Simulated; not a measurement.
# Ce4Ir8Ge4, r2SCAN +U: a self-consistent calculation at fixed positions

Program: an electronic-structure code (development build), plane waves with its own PAW datasets. The cell is a known structure type with other elements put in, at an estimated volume. It was generated, and needn't be a real material.

## Input

Lengths are in Å, energies in eV and positions fractional. Keys for the starting density, mixing and convergence are left out.

```yaml
crystal:
  lattice:
    - [0.0, 4.068244, 0.0]
    - [4.068244, 0.0, 0.0]
    - [2.034122, 2.034122, -17.697482]
  atoms:
    - { symbol: Ce, position: [0.44951, 0.19951, 0.60098] }
    - { symbol: Ce, position: [0.19951, 0.44951, 0.10098] }
    - { symbol: Ce, position: [0.55049, 0.80049, 0.39902] }
    - { symbol: Ce, position: [0.80049, 0.55049, 0.89902] }
    - { symbol: Ir, position: [0.875, 0.125, 0.75] }
    - { symbol: Ir, position: [0.125, 0.875, 0.25] }
    - { symbol: Ir, position: [0.625, 0.375, 0.25] }
    - { symbol: Ir, position: [0.375, 0.625, 0.75] }
    - { symbol: Ir, position: [0.2719, 0.0219, 0.9562] }
    - { symbol: Ir, position: [0.0219, 0.2719, 0.4562] }
    - { symbol: Ir, position: [0.7281, 0.9781, 0.0438] }
    - { symbol: Ir, position: [0.9781, 0.7281, 0.5438] }
    - { symbol: Ge, position: [0.33862, 0.08862, 0.82276] }
    - { symbol: Ge, position: [0.08862, 0.33862, 0.32276] }
    - { symbol: Ge, position: [0.66138, 0.91138, 0.17724] }
    - { symbol: Ge, position: [0.91138, 0.66138, 0.67724] }
kpoints:
  mp_grid: { grid: [5, 5, 1], shift: [0.0, 0.0, 0.5] }
magnetization:
  spin_polarized: false
scf:
  occupations: { method: cold, width: 0.1048 }
hamiltonian:
  pseudopotentials: { kind: paw }
  xc: r2scan
  hubbard:
    projectors: all-electron-ortho-atomic
    sites: [{ species: Ir, l: d, u: 4.0, j: 0.78 }]
basis:
  ecutwfc: 500
```

## Result

- Free energy: -139153.6082 eV per cell, -8697.1005 eV per atom (its zero depends on the PAW datasets)
- Energy extrapolated to zero smearing: -139153.5947 eV per cell
- Valence electrons: 240
- k-points at the start of the run: 9
- Spin: not polarised

Electrons near each atom are the smooth valence density's integral over a sphere (radii in Å: Ce 1.40, Ir 1.40, Ge 1.40). The spheres may overlap, only waves up to 11 Å⁻¹ are summed, and the values aren't ionic charges.

| Atom | Electrons |
|---|---|
| Ce 1 | 9.31 |
| Ce 2 | 9.31 |
| Ce 3 | 9.31 |
| Ce 4 | 9.31 |
| Ir 5 | 16.37 |
| Ir 6 | 16.37 |
| Ir 7 | 16.37 |
| Ir 8 | 16.37 |
| Ir 9 | 16.33 |
| Ir 10 | 16.33 |
| Ir 11 | 16.33 |
| Ir 12 | 16.33 |
| Ge 13 | 13.83 |
| Ge 14 | 13.83 |
| Ge 15 | 13.83 |
| Ge 16 | 13.83 |

Eigenvalues of the Hubbard occupation matrices (for one spin):

- Ir 5 5d: 0.70 0.83 0.84 0.84 0.89
- Ir 6 5d: 0.70 0.83 0.84 0.84 0.89
- Ir 7 5d: 0.71 0.83 0.84 0.84 0.88
- Ir 8 5d: 0.71 0.83 0.84 0.84 0.88
- Ir 9 5d: 0.78 0.80 0.81 0.84 0.87
- Ir 10 5d: 0.78 0.80 0.81 0.84 0.87
- Ir 11 5d: 0.78 0.80 0.81 0.84 0.87
- Ir 12 5d: 0.78 0.80 0.81 0.84 0.87

Long-wave Fourier components of the smooth valence density, as its integral over the cell times exp(-iG·r), in electrons:

| h k l | d, Å | Re | Im |
|---|---|---|---|
| 0 0 2 | 8.849 | -29.3 | 0.00 |
| 0 0 4 | 4.424 | 40.6 | 0.00 |
| 0 1 0 | 4.042 | 20.2 | 0.00 |
| 0 1 1 | 4.042 | 20.2 | 0.00 |
| 1 0 0 | 4.042 | 20.2 | 0.00 |
| 1 0 1 | 4.042 | -20.2 | 0.00 |
| 0 1 2 | 3.846 | 34.1 | 0.00 |
| 0 1 -1 | 3.846 | 34.1 | 0.00 |
| 1 0 2 | 3.846 | 34.1 | 0.00 |
| 1 0 -1 | 3.846 | -34.1 | 0.00 |
| 0 1 3 | 3.527 | -12.2 | 0.00 |
| 0 1 -2 | 3.527 | -12.2 | 0.00 |
| 1 0 3 | 3.527 | 12.2 | 0.00 |
| 1 0 -2 | 3.527 | -12.2 | 0.00 |

This state isn't known to be the ground state.
